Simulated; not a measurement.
# BiNaF6, HSE06: a self-consistent calculation at fixed positions

Program: an electronic-structure code (development build), plane waves with its own PAW datasets. The cell is strained, with displaced atoms. It was generated, and needn't be a real material.

## Input

Lengths are in Å, energies in eV and positions fractional. Keys for the starting density, mixing and convergence are left out.

```yaml
crystal:
  lattice:
    - [5.448992, 0.005916, 0.096139]
    - [-2.719373, 4.739627, -0.115296]
    - [0.085432, -3.23346, 5.120141]
  atoms:
    - { symbol: Bi, position: [0.015697, 0.025431, 0.004119] }
    - { symbol: Na, position: [0.520356, 0.030086, 0.498901] }
    - { symbol: F, position: [0.401775, 0.233086, 0.240879] }
    - { symbol: F, position: [0.025288, 0.424814, 0.24148] }
    - { symbol: F, position: [0.809827, 0.82188, 0.222469] }
    - { symbol: F, position: [0.618986, 0.807159, 0.757181] }
    - { symbol: F, position: [0.968792, 0.573964, 0.779237] }
    - { symbol: F, position: [0.177738, 0.148895, 0.74968] }
kpoints:
  mp_grid: { grid: [3, 3, 2], shift: [0, 0, 0] }
magnetization:
  spin_polarized: false
scf:
  occupations: { method: fermi_dirac }
hamiltonian:
  pseudopotentials: { kind: paw }
  xc: hse06
basis:
  ecutwfc: 420
```

## Result

The hybrid ran on the mesh above. Its free energy and density were then corrected to a 4×5×4 mesh, by adding the change that a PBE run showed between the two meshes.

- Free energy: -18735.4705 eV per cell, -2341.9338 eV per atom (its zero depends on the PAW datasets)
- Valence electrons: 66
- k-points at the start of the run: 10
- Spin: not polarised

Electrons near each atom are the smooth valence density's integral over a sphere (radii in Å: Bi 1.40, Na 1.40, F 0.96). The spheres may overlap, only waves up to 11 Å⁻¹ are summed, and the values aren't ionic charges.

| Atom | Electrons |
|---|---|
| Bi 1 | 13.25 |
| Na 2 | 8.13 |
| F 3 | 6.72 |
| F 4 | 6.76 |
| F 5 | 6.69 |
| F 6 | 6.70 |
| F 7 | 6.72 |
| F 8 | 6.72 |

Long-wave Fourier components of the smooth valence density, as the integral over the cell of the density times exp(-iG·r), in electrons:

| h k l | d, Å | Re | Im |
|---|---|---|---|
| 0 0 1 | 5.071 | 6.70 | -0.30 |
| 0 1 -1 | 4.563 | 9.52 | -1.29 |
| 1 0 0 | 4.537 | 10.8 | 1.07 |
| 1 -1 0 | 4.450 | 10.9 | -0.30 |
| 1 -1 1 | 4.091 | 15.1 | -0.17 |
| 1 0 -1 | 3.987 | 16.9 | -1.36 |
| 0 1 0 | 3.973 | 14.8 | -2.67 |
| 0 1 -2 | 3.009 | 16.2 | 0.04 |
| 1 0 1 | 2.988 | 16.5 | 0.02 |
| 1 -1 -1 | 2.898 | 16.0 | 1.02 |
| 1 1 -1 | 2.737 | -0.90 | -2.59 |
| 1 -2 1 | 2.730 | -0.48 | 4.44 |
| 2 -1 0 | 2.723 | -0.12 | -0.93 |
| 1 -1 2 | 2.611 | -5.37 | -3.03 |

This state isn't known to be the ground state.
